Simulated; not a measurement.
# HoC, PBE +U: a self-consistent calculation at fixed positions

Program: an electronic-structure code (development build), plane waves with its own PAW datasets. The cell is a known structure type with other elements put in, then strained and with its atoms displaced. It was generated, and needn't be a real material.

## Input

Lengths are in Å, energies in eV and positions fractional. Keys for the starting density, mixing and convergence are left out.

```yaml
crystal:
  lattice:
    - [-0.000707, 2.408596, 2.433862]
    - [2.34058, 0.000811, 2.432344]
    - [2.352706, 2.419203, -0.011315]
  atoms:
    - { symbol: Ho, position: [0.911317, 0.058981, 0.024685], spin: 4.0 }
    - { symbol: C, position: [0.524801, 0.490904, 0.534164], spin: 0.0 }
kpoints:
  mp_grid: { grid: [6, 6, 6], shift: [0.0, 0.0, 0.0] }
magnetization:
  spin_polarized: true
scf:
  occupations: { method: fermi_dirac }
hamiltonian:
  pseudopotentials: { kind: paw }
  xc: pbe
  hubbard:
    projectors: all-electron-ortho-atomic
    sites: [{ species: Ho, l: f, u_eff: 4.52 }]
basis:
  ecutwfc: 420
```

## Result

- Free energy: -11568.9302 eV per cell, -5784.4651 eV per atom (its zero depends on the PAW datasets)
- Energy extrapolated to zero smearing: -11568.9085 eV per cell
- Valence electrons: 25
- k-points at the start of the run: 112
- Spin: collinear
- Total spin moment of the cell: about 4.0 μB

Electrons near each atom are the smooth valence density's integral over a sphere (radii in Å: Ho 1.40, C 1.06). The spheres may overlap, only waves up to 11 Å⁻¹ are summed, and the values aren't ionic charges. The spin moments are the program's own, from other spheres that don't overlap.

| Atom | Electrons | Spin moment, μB |
|---|---|---|
| Ho 1 | 19.30 | 3.93 |
| C 2 | 3.79 | -0.05 |

Eigenvalues of the Hubbard occupation matrices (spin up; spin down):

- Ho 1 4f: 0.99 0.99 1.00 1.00 1.00 1.00 1.00; 0.01 0.01 0.02 0.02 0.98 0.99 0.99

Long-wave Fourier components of the smooth valence density, as its integral over the cell times exp(-iG·r), in electrons:

| h k l | d, Å | Re | Im |
|---|---|---|---|
| 0 0 1 | 2.783 | 10.4 | -1.48 |
| 1 0 0 | 2.767 | 8.59 | 7.08 |
| 1 1 1 | 2.766 | 10.6 | 1.10 |
| 0 1 0 | 2.764 | 9.61 | -4.73 |
| 1 1 0 | 2.439 | 13.0 | 1.92 |
| 1 0 1 | 2.413 | 12.1 | 3.67 |
| 0 1 1 | 2.347 | 11.2 | -5.73 |
| 0 1 -1 | 1.719 | 8.00 | -1.39 |
| 2 1 1 | 1.712 | 6.80 | 3.76 |
| 1 0 -1 | 1.696 | 6.21 | 4.80 |
| 1 1 2 | 1.687 | 7.77 | -1.25 |
| 1 2 1 | 1.687 | 7.49 | -2.57 |
| 1 -1 0 | 1.679 | 4.96 | 5.57 |
| 1 1 -1 | 1.468 | 4.95 | 1.86 |

This state isn't known to be the ground state. An open f shell has many self-consistent states, and a run often ends in a higher one.
